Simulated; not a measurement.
# HoS2Rb, r2SCAN: a self-consistent calculation at fixed positions

Program: an electronic-structure code (development build), plane waves with its own PAW datasets. The cell is a known structure type with other elements put in, at an estimated volume. It was generated, and needn't be a real material.

## Input

Lengths are in Å, energies in eV and positions fractional. Keys for the starting density, mixing and convergence are left out.

```yaml
crystal:
  lattice:
    - [2.036744, 3.527744, 0.0]
    - [-2.036744, 3.527744, 0.0]
    - [-2.036744, 1.175911, 7.532894]
  atoms:
    - { symbol: Ho, position: [0.5, 0.0, 0.5] }
    - { symbol: S, position: [0.2319, 0.5362, 0.6957] }
    - { symbol: S, position: [0.7681, 0.4638, 0.3043] }
    - { symbol: Rb, position: [0.0, 0.0, 0.0] }
kpoints:
  mp_grid: { grid: [5, 5, 3], shift: [0.0, 0.0, 0.0] }
magnetization:
  spin_polarized: false
scf:
  occupations: { method: fermi_dirac }
  lower_state_search: standard
hamiltonian:
  pseudopotentials: { kind: paw }
  xc: r2scan
basis:
  ecutwfc: 500
```

## Result

- Free energy: -16425.5239 eV per cell, -4106.3810 eV per atom (its zero depends on the PAW datasets)
- Energy extrapolated to zero smearing: -16425.3501 eV per cell
- Valence electrons: 42
- k-points at the start of the run: 24
- Spin: not polarised

Electrons near each atom are the smooth valence density's integral over a sphere (radii in Å: Ho 1.40, S 1.32, Rb 1.40). The spheres may overlap, only waves up to 11 Å⁻¹ are summed, and the values aren't ionic charges.

| Atom | Electrons |
|---|---|
| Ho 1 | 18.79 |
| S 2 | 5.38 |
| S 3 | 5.38 |
| Rb 4 | 7.49 |

Long-wave Fourier components of the smooth valence density, as its integral over the cell times exp(-iG·r), in electrons:

| h k l | d, Å | Re | Im |
|---|---|---|---|
| 0 0 1 | 7.533 | -15.1 | 0.00 |
| 0 0 2 | 3.766 | 14.9 | 0.00 |
| 0 1 1 | 3.486 | -8.98 | 0.00 |
| 1 0 0 | 3.486 | -9.00 | 0.00 |
| 1 1 0 | 3.486 | -9.00 | 0.00 |
| 0 1 0 | 3.367 | 13.0 | 0.00 |
| 1 0 -1 | 3.367 | 13.0 | 0.00 |
| 1 1 1 | 3.367 | 13.0 | 0.00 |
| 0 1 2 | 2.992 | 22.5 | 0.00 |
| 1 0 1 | 2.992 | 22.5 | 0.00 |
| 1 1 -1 | 2.992 | 22.5 | 0.00 |
| 0 1 -1 | 2.781 | -6.53 | 0.00 |
| 1 0 -2 | 2.781 | -6.53 | 0.00 |
| 1 1 2 | 2.781 | -6.53 | 0.00 |

This state isn't known to be the ground state.
